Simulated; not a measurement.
# Eu2Cl2O4H4, r2SCAN: a self-consistent calculation at fixed positions

Program: an electronic-structure code (development build), plane waves with its own PAW datasets. The cell is a slab in vacuum. It was generated, and needn't be a real material.

## Input

Lengths are in Å, energies in eV and positions fractional. Keys for the starting density, mixing and convergence are left out.

```yaml
crystal:
  lattice:
    - [3.81819, 0.0, 0.0]
    - [0.030461, 6.750529, 0.0]
    - [0.0, 0.0, 22.01309147]
  atoms:
    - { symbol: Eu, position: [0.247756, 0.032077, 0.45050396] }
    - { symbol: Eu, position: [0.746476, 0.645877, 0.55027902] }
    - { symbol: Cl, position: [0.758032, 0.357833, 0.43585179] }
    - { symbol: Cl, position: [0.247061, 0.321938, 0.56852389] }
    - { symbol: O, position: [0.748042, 0.886485, 0.39552452] }
    - { symbol: O, position: [0.244524, 0.791544, 0.60543359] }
    - { symbol: O, position: [0.742012, 0.979456, 0.51682428] }
    - { symbol: O, position: [0.237434, 0.697408, 0.48298444] }
    - { symbol: H, position: [0.741266, 0.742739, 0.38613386] }
    - { symbol: H, position: [0.246188, 0.934533, 0.61386614] }
    - { symbol: H, position: [0.736991, 0.087249, 0.54785357] }
    - { symbol: H, position: [0.249082, 0.590412, 0.45095964] }
kpoints:
  mp_grid: { grid: [5, 3, 1], shift: [0.0, 0.0, 0.0] }
magnetization:
  spin_polarized: false
scf:
  occupations: { method: fermi_dirac }
hamiltonian:
  pseudopotentials: { kind: paw }
  xc: r2scan
efield:
  axis: 3
  dipole_correction: true
basis:
  ecutwfc: 500
```

## Result

- Free energy: -22064.9328 eV per cell, -1838.7444 eV per atom (its zero depends on the PAW datasets)
- Energy extrapolated to zero smearing: -22064.9297 eV per cell
- Valence electrons: 76
- k-points at the start of the run: 8
- Spin: not polarised

Electrons near each atom are the smooth valence density's integral over a sphere (radii in Å: Eu 1.40, Cl 1.28, O 0.95, H 0.66). The spheres may overlap, only waves up to 11 Å⁻¹ are summed, and the values aren't ionic charges.

| Atom | Electrons |
|---|---|
| Eu 1 | 14.52 |
| Eu 2 | 14.52 |
| Cl 3 | 6.25 |
| Cl 4 | 6.25 |
| O 5 | 5.80 |
| O 6 | 5.81 |
| O 7 | 5.87 |
| O 8 | 5.85 |
| H 9 | 0.98 |
| H 10 | 1.01 |
| H 11 | 0.97 |
| H 12 | 0.94 |

Long-wave Fourier components of the smooth valence density, as its integral over the cell times exp(-iG·r), in electrons:

| h k l | d, Å | Re | Im |
|---|---|---|---|
| 0 0 1 | 22.013 | -69.1 | 0.27 |
| 0 0 2 | 11.007 | 51.2 | -0.37 |
| 0 0 3 | 7.338 | -28.1 | 0.22 |
| 0 1 0 | 6.750 | 9.36 | 15.1 |
| 0 1 1 | 6.454 | -12.2 | -19.9 |
| 0 1 -1 | 6.454 | -4.12 | -6.50 |
| 0 1 2 | 5.754 | 12.5 | 20.3 |
| 0 1 -2 | 5.754 | -1.98 | -3.49 |
| 0 0 4 | 5.503 | 6.93 | 0.13 |
| 0 1 3 | 4.968 | -11.0 | -17.7 |
| 0 1 -3 | 4.968 | 6.90 | 11.5 |
| 0 0 5 | 4.403 | 7.33 | -0.54 |
| 0 1 4 | 4.266 | 9.06 | 14.2 |
| 0 1 -4 | 4.266 | -9.07 | -14.9 |

This state isn't known to be the ground state.
